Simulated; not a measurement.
# S6BAsCo3Sn2, PBE: a self-consistent calculation at fixed positions

Program: an electronic-structure code (development build), plane waves with its own PAW datasets. The cell is a stack of two films. It was generated, and needn't be a real material.

## Input

Lengths are in Å, energies in eV and positions fractional. Keys for the starting density, mixing and convergence are left out.

```yaml
crystal:
  lattice:
    - [5.263535, 0.052238, -0.016181]
    - [2.582712, -4.899442, 0.007974]
    - [-0.029687, -0.031387, 9.666747]
  atoms:
    - { symbol: S, position: [0.94153, 0.756521, 0.434297] }
    - { symbol: S, position: [0.474694, 0.526727, 0.221276] }
    - { symbol: S, position: [0.182889, 0.096066, 0.296042] }
    - { symbol: S, position: [0.904339, 0.86404, 0.094154] }
    - { symbol: B, position: [0.145173, 0.818275, 0.271119] }
    - { symbol: As, position: [0.60352, 0.812844, 0.259936] }
    - { symbol: Co, position: [0.728995, 0.970868, 0.915506] }
    - { symbol: Co, position: [0.73904, 0.448211, 0.911003] }
    - { symbol: Co, position: [0.229435, 0.967427, 0.91848] }
    - { symbol: S, position: [0.226878, 0.443401, 0.652232] }
    - { symbol: S, position: [0.543936, 0.793468, 0.769299] }
    - { symbol: Sn, position: [0.215065, 0.478692, 0.930202] }
    - { symbol: Sn, position: [0.894903, 0.118651, 0.709962] }
kpoints:
  mp_grid: { grid: [4, 4, 2], shift: [0.5, 0.0, 0.5] }
magnetization:
  spin_polarized: false
scf:
  occupations: { method: fermi_dirac }
  lower_state_search: "off"
hamiltonian:
  pseudopotentials: { kind: paw }
  xc: pbe
basis:
  ecutwfc: 420
```

## Result

- Free energy: -37847.5537 eV per cell, -2911.3503 eV per atom (its zero depends on the PAW datasets)
- Energy extrapolated to zero smearing: -37847.3923 eV per cell
- Valence electrons: 133
- k-points at the start of the run: 16
- Spin: not polarised

Electrons near each atom are the smooth valence density's integral over a sphere (radii in Å: S 1.32, B 1.15, As 1.40, Co 1.39, Sn 1.40). The spheres may overlap, only waves up to 11 Å⁻¹ are summed, and the values aren't ionic charges.

| Atom | Electrons |
|---|---|
| S 1 | 5.28 |
| S 2 | 5.76 |
| S 3 | 5.85 |
| S 4 | 5.90 |
| B 5 | 3.64 |
| As 6 | 14.77 |
| Co 7 | 17.47 |
| Co 8 | 16.73 |
| Co 9 | 16.89 |
| S 10 | 5.10 |
| S 11 | 5.57 |
| Sn 12 | 12.31 |
| Sn 13 | 12.20 |

Long-wave Fourier components of the smooth valence density, as its integral over the cell times exp(-iG·r), in electrons:

| h k l | d, Å | Re | Im |
|---|---|---|---|
| 0 0 1 | 9.666 | 46.1 | 20.5 |
| 0 1 0 | 4.925 | 17.5 | 14.1 |
| 0 0 2 | 4.833 | -4.14 | 41.6 |
| 1 0 0 | 4.680 | 2.84 | 12.9 |
| 1 1 0 | 4.604 | 2.65 | -5.93 |
| 0 1 1 | 4.399 | 23.4 | 3.01 |
| 0 1 -1 | 4.377 | -15.0 | -0.16 |
| 1 0 -1 | 4.227 | 1.16 | -7.14 |
| 1 0 1 | 4.199 | -7.16 | 17.2 |
| 1 1 -1 | 4.160 | 4.42 | -16.8 |
| 1 1 1 | 4.153 | 1.35 | 9.59 |
| 0 1 2 | 3.461 | -11.8 | 1.07 |
| 0 1 -2 | 3.438 | -1.87 | -10.3 |
| 1 0 -2 | 3.377 | 13.9 | -2.57 |

This state isn't known to be the ground state.
